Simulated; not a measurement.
# CNSeH5, a composed functional: a self-consistent calculation at fixed positions

Program: an electronic-structure code (development build), plane waves with its own PAW datasets. The system is an isolated atom, molecule or cluster in a periodic box.

## Input

Lengths are in Å, energies in eV and positions fractional. Keys for the starting density, mixing and convergence are left out.

```yaml
crystal:
  lattice:
    - [12.713852, 0.0, 0.0]
    - [0.0, 13.645165, 0.0]
    - [0.0, 0.0, 12.104791]
  atoms:
    - { symbol: C, position: [0.545786048, 0.516746129, 0.510255078] }
    - { symbol: "N", position: [0.499264769, 0.593618814, 0.472433935] }
    - { symbol: Se, position: [0.439856305, 0.424648167, 0.585257117] }
    - { symbol: H, position: [0.573040185, 0.462676426, 0.442796859] }
    - { symbol: H, position: [0.60512549, 0.520266211, 0.575778476] }
    - { symbol: H, position: [0.474176294, 0.632076563, 0.549970547] }
    - { symbol: H, position: [0.43158351, 0.592719812, 0.414742883] }
    - { symbol: H, position: [0.39487451, 0.367923437, 0.477861882] }
kpoints:
  mp_grid: { grid: [1, 1, 1], shift: [0, 0, 0] }
magnetization:
  spin_polarized: false
scf:
  occupations: { method: fermi_dirac }
hamiltonian:
  pseudopotentials: { kind: paw }
  xc: { exchange: pbe, correlation: pbe, exx: { coeff: 0.094 } }
basis:
  ecutwfc: 420
```

## Result

- Free energy: -6183.2137 eV per cell, -772.9017 eV per atom (its zero depends on the PAW datasets)
- Valence electrons: 30
- k-points at the start of the run: 1
- Spin: not polarised

Electrons near each atom are the smooth valence density's integral over a sphere (radii in Å: C 1.06, N 1.02, Se 1.40, H 0.66). The spheres may overlap, only waves up to 11 Å⁻¹ are summed, and the values aren't ionic charges.

| Atom | Electrons |
|---|---|
| C 1 | 4.81 |
| N 2 | 5.55 |
| Se 3 | 15.11 |
| H 4 | 0.81 |
| H 5 | 0.87 |
| H 6 | 0.80 |
| H 7 | 0.80 |
| H 8 | 0.61 |

Long-wave Fourier components of the smooth valence density, as its integral over the cell times exp(-iG·r), in electrons:

| h k l | d, Å | Re | Im |
|---|---|---|---|
| 0 1 0 | 13.645 | -25.9 | -3.70 |
| 1 0 0 | 12.714 | -27.3 | -4.81 |
| 0 0 1 | 12.105 | -26.5 | 7.21 |
| 1 1 0 | 9.302 | 20.8 | 6.89 |
| 1 -1 0 | 9.302 | 26.4 | 0.82 |
| 0 1 1 | 9.055 | 26.8 | -3.64 |
| 0 1 -1 | 9.055 | 18.9 | 9.06 |
| 1 0 1 | 8.767 | 26.8 | -2.54 |
| 1 0 -1 | 8.767 | 21.6 | 10.4 |
| 1 1 1 | 7.376 | -24.3 | -0.90 |
| 1 1 -1 | 7.376 | -12.6 | -9.59 |
| 1 -1 1 | 7.376 | -21.9 | 6.07 |
| 1 -1 -1 | 7.376 | -24.7 | -7.95 |
| 0 2 0 | 6.823 | 15.6 | 6.39 |

This state isn't known to be the ground state.
